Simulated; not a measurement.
# Sn4Pr4Ru4, a composed functional: a self-consistent calculation at fixed positions

Program: an electronic-structure code (development build), plane waves with its own PAW datasets. The cell is a known structure type with other elements put in, at an estimated volume. It was generated, and needn't be a real material.

## Input

Lengths are in Å, energies in eV and positions fractional. Keys for the starting density, mixing and convergence are left out.

```yaml
crystal:
  lattice:
    - [7.394516, 0.0, 0.0]
    - [0.0, 4.663748, 0.0]
    - [0.0, 0.0, 8.031485]
  atoms:
    - { symbol: Sn, position: [0.301, 0.25, 0.41] }
    - { symbol: Sn, position: [0.199, 0.75, 0.91] }
    - { symbol: Sn, position: [0.801, 0.25, 0.09] }
    - { symbol: Sn, position: [0.699, 0.75, 0.59] }
    - { symbol: Pr, position: [0.0, 0.25, 0.7] }
    - { symbol: Pr, position: [0.5, 0.75, 0.2] }
    - { symbol: Pr, position: [0.5, 0.25, 0.8] }
    - { symbol: Pr, position: [0.0, 0.75, 0.3] }
    - { symbol: Ru, position: [0.199, 0.25, 0.09] }
    - { symbol: Ru, position: [0.301, 0.75, 0.59] }
    - { symbol: Ru, position: [0.699, 0.25, 0.41] }
    - { symbol: Ru, position: [0.801, 0.75, 0.91] }
kpoints:
  mp_grid: { grid: [3, 4, 3], shift: [0.0, 0.5, 0.5] }
magnetization:
  spin_polarized: false
scf:
  occupations: { method: fermi_dirac }
  lower_state_search: "off"
hamiltonian:
  pseudopotentials: { kind: paw }
  xc: { exchange: { rpw86: 0.18, pbe: 0.82 }, correlation: pbesol }
basis:
  ecutwfc: 420
```

## Result

- Free energy: -75577.9552 eV per cell, -6298.1629 eV per atom (its zero depends on the PAW datasets)
- Energy extrapolated to zero smearing: -75577.1402 eV per cell
- Valence electrons: 172
- k-points at the start of the run: 8
- Spin: not polarised

Electrons near each atom are the smooth valence density's integral over a sphere (radii in Å: Sn 1.40, Pr 1.40, Ru 1.40). The spheres may overlap, only waves up to 11 Å⁻¹ are summed, and the values aren't ionic charges.

| Atom | Electrons |
|---|---|
| Sn 1 | 12.47 |
| Sn 2 | 12.47 |
| Sn 3 | 12.47 |
| Sn 4 | 12.47 |
| Pr 5 | 10.43 |
| Pr 6 | 10.43 |
| Pr 7 | 10.43 |
| Pr 8 | 10.43 |
| Ru 9 | 15.07 |
| Ru 10 | 15.07 |
| Ru 11 | 15.07 |
| Ru 12 | 15.07 |

Long-wave Fourier components of the smooth valence density, as its integral over the cell times exp(-iG·r), in electrons:

| h k l | d, Å | Re | Im |
|---|---|---|---|
| 1 0 1 | 5.440 | 14.8 | 0.00 |
| 1 0 -1 | 5.440 | 14.8 | 0.00 |
| 0 1 1 | 4.033 | -17.6 | 0.00 |
| 0 1 -1 | 4.033 | 17.6 | 0.00 |
| 0 0 2 | 4.016 | 12.2 | 0.00 |
| 2 0 0 | 3.697 | -38.7 | 0.00 |
| 1 1 1 | 3.541 | -5.73 | 0.00 |
| 1 1 -1 | 3.541 | -5.73 | 0.00 |
| 1 -1 1 | 3.541 | 5.73 | 0.00 |
| 1 -1 -1 | 3.541 | 5.73 | 0.00 |
| 1 0 2 | 3.529 | -6.18 | 0.00 |
| 1 0 -2 | 3.529 | 6.18 | 0.00 |
| 2 0 1 | 3.358 | -2.16 | 0.00 |
| 2 0 -1 | 3.358 | 2.16 | 0.00 |

This state isn't known to be the ground state.
